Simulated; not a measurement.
# LuB2Ru3, a composed functional: a self-consistent calculation at fixed positions

Program: an electronic-structure code (development build), plane waves with its own PAW datasets. The cell is a known structure type with other elements put in, at an estimated volume. It was generated, and needn't be a real material.

## Input

Lengths are in Å, energies in eV and positions fractional. Keys for the starting density, mixing and convergence are left out.

```yaml
crystal:
  lattice:
    - [5.21557842, 0.0, 0.0]
    - [-2.60778921, 4.51682291, 0.0]
    - [0.0, 0.0, 3.19203013]
  atoms:
    - { symbol: Lu, position: [0.0, 0.0, 0.0] }
    - { symbol: B, position: [0.3333, 0.6667, 0.0] }
    - { symbol: B, position: [0.6666, 0.3333, 0.0] }
    - { symbol: Ru, position: [0.5, 0.0, 0.5], spin: 2.0 }
    - { symbol: Ru, position: [0.5, 0.5, 0.5], spin: -2.0 }
    - { symbol: Ru, position: [0.0, 0.5, 0.5], spin: 2.0 }
kpoints:
  mp_grid: { grid: [4, 4, 6], shift: [0, 0, 0] }
magnetization:
  spin_polarized: true
scf:
  occupations: { method: fermi_dirac }
hamiltonian:
  pseudopotentials: { kind: paw }
  xc:
    exchange: pbe
    correlation: pbe
    exx: { coeff: 0.439, omega: 0.301 }
basis:
  ecutwfc: 420
```

## Result

- Free energy: -32692.9103 eV per cell, -5448.8184 eV per atom (its zero depends on the PAW datasets)
- Energy extrapolated to zero smearing: -32692.8871 eV per cell
- Valence electrons: 79
- k-points at the start of the run: 40
- Spin: collinear
- Total spin moment of the cell: about 0.9 μB

Electrons near each atom are the smooth valence density's integral over a sphere (radii in Å: Lu 1.40, B 1.15, Ru 1.40). The spheres may overlap, only waves up to 11 Å⁻¹ are summed, and the values aren't ionic charges. The spin moments are the program's own, from other spheres that don't overlap.

| Atom | Electrons | Spin moment, μB |
|---|---|---|
| Lu 1 | 22.90 | -0.09 |
| B 2 | 3.14 | -0.02 |
| B 3 | 3.14 | -0.02 |
| Ru 4 | 15.72 | 0.33 |
| Ru 5 | 15.72 | 0.33 |
| Ru 6 | 15.72 | 0.33 |

Long-wave Fourier components of the smooth valence density, as its integral over the cell times exp(-iG·r), in electrons:

| h k l | d, Å | Re | Im |
|---|---|---|---|
| 1 0 0 | 4.517 | 5.91 | 0.00 |
| 1 -1 0 | 4.517 | 5.91 | 0.00 |
| 0 1 0 | 4.517 | 5.91 | 0.00 |
| 0 0 1 | 3.192 | -9.83 | 0.00 |
| 2 -1 0 | 2.608 | 9.22 | 0.00 |
| 1 1 0 | 2.608 | 9.22 | 0.00 |
| 1 -2 0 | 2.608 | 9.22 | 0.00 |
| 1 0 1 | 2.607 | 23.0 | 0.00 |
| 1 0 -1 | 2.607 | 23.0 | 0.00 |
| 1 -1 1 | 2.607 | 23.0 | 0.00 |
| 1 -1 -1 | 2.607 | 23.0 | 0.00 |
| 0 1 1 | 2.607 | 23.0 | 0.00 |
| 0 1 -1 | 2.607 | 23.0 | 0.00 |
| 2 0 0 | 2.258 | 34.1 | 0.00 |

This state isn't known to be the ground state.
